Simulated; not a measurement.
# Al4Li4O8, a composed functional: a self-consistent calculation at fixed positions

Program: an electronic-structure code (development build), plane waves with its own PAW datasets. The cell is disordered. It was generated, and needn't be a real material.

## Input

Lengths are in Å, energies in eV and positions fractional. Keys for the starting density, mixing and convergence are left out.

```yaml
crystal:
  lattice:
    - [4.655765, -0.237384, 0.169572]
    - [-0.550135, 6.512477, -0.044961]
    - [-2.492867, 0.116513, 5.530782]
  atoms:
    - { symbol: Al, position: [0.626689, 0.48486, 0.677129] }
    - { symbol: Al, position: [0.055148, 0.898601, 0.927934] }
    - { symbol: Al, position: [0.504399, 0.746247, 0.903386] }
    - { symbol: Al, position: [0.886808, 0.955124, 0.261772] }
    - { symbol: Li, position: [0.520628, 0.143638, 0.913583] }
    - { symbol: Li, position: [0.408652, 0.733185, 0.306496] }
    - { symbol: Li, position: [0.989424, 0.428493, 0.100592] }
    - { symbol: Li, position: [0.562437, 0.361267, 0.271981] }
    - { symbol: O, position: [0.973902, 0.633467, 0.386634] }
    - { symbol: O, position: [0.15517, 0.199686, 0.501983] }
    - { symbol: O, position: [0.97867, 0.18503, 0.715194] }
    - { symbol: O, position: [0.071539, 0.429746, 0.592039] }
    - { symbol: O, position: [0.547589, 0.166175, 0.564924] }
    - { symbol: O, position: [0.286876, 0.415307, 0.899617] }
    - { symbol: O, position: [0.628311, 0.911448, 0.633562] }
    - { symbol: O, position: [0.114049, 0.833646, 0.607073] }
kpoints:
  mp_grid: { grid: [4, 3, 3], shift: [0.5, 0.5, 0.5] }
magnetization:
  spin_polarized: false
scf:
  occupations: { method: fermi_dirac }
  lower_state_search: "off"
hamiltonian:
  pseudopotentials: { kind: paw }
  xc: { exchange: { b88: 0.1, slater: 0.9 }, correlation: vwn5 }
basis:
  ecutwfc: 420
```

## Result

- Free energy: -7315.7692 eV per cell, -457.2356 eV per atom (its zero depends on the PAW datasets)
- Energy extrapolated to zero smearing: -7315.6492 eV per cell
- Valence electrons: 72
- k-points at the start of the run: 18
- Spin: not polarised

Electrons near each atom are the smooth valence density's integral over a sphere (radii in Å: Al 1.40, Li 1.40, O 0.95). The spheres may overlap, only waves up to 11 Å⁻¹ are summed, and the values aren't ionic charges.

| Atom | Electrons |
|---|---|
| Al 1 | 2.01 |
| Al 2 | 2.39 |
| Al 3 | 2.41 |
| Al 4 | 2.21 |
| Li 5 | 3.07 |
| Li 6 | 2.97 |
| Li 7 | 2.80 |
| Li 8 | 2.91 |
| O 9 | 5.47 |
| O 10 | 5.47 |
| O 11 | 5.46 |
| O 12 | 5.45 |
| O 13 | 5.46 |
| O 14 | 5.51 |
| O 15 | 5.52 |
| O 16 | 5.55 |

Long-wave Fourier components of the smooth valence density, as the integral over the cell of the density times exp(-iG·r), in electrons:

| h k l | d, Å | Re | Im |
|---|---|---|---|
| 0 1 0 | 6.476 | -0.28 | -7.25 |
| 0 0 1 | 5.618 | -18.7 | 14.5 |
| 1 0 0 | 4.284 | 7.92 | -6.66 |
| 1 0 -1 | 4.265 | -10.2 | -0.78 |
| 0 1 -1 | 4.252 | -12.1 | -6.22 |
| 0 1 1 | 4.236 | 1.65 | 7.05 |
| 1 -1 0 | 3.801 | -3.33 | 4.86 |
| 1 -1 -1 | 3.782 | 13.6 | 2.29 |
| 1 1 0 | 3.382 | -9.31 | 6.64 |
| 1 1 -1 | 3.376 | 6.75 | 2.31 |
| 0 2 0 | 3.238 | -5.45 | 3.38 |
| 1 0 1 | 2.919 | -4.31 | 1.79 |
| 1 0 -2 | 2.901 | -2.69 | -2.43 |
| 0 2 -1 | 2.810 | 11.1 | 3.99 |

This state isn't known to be the ground state.
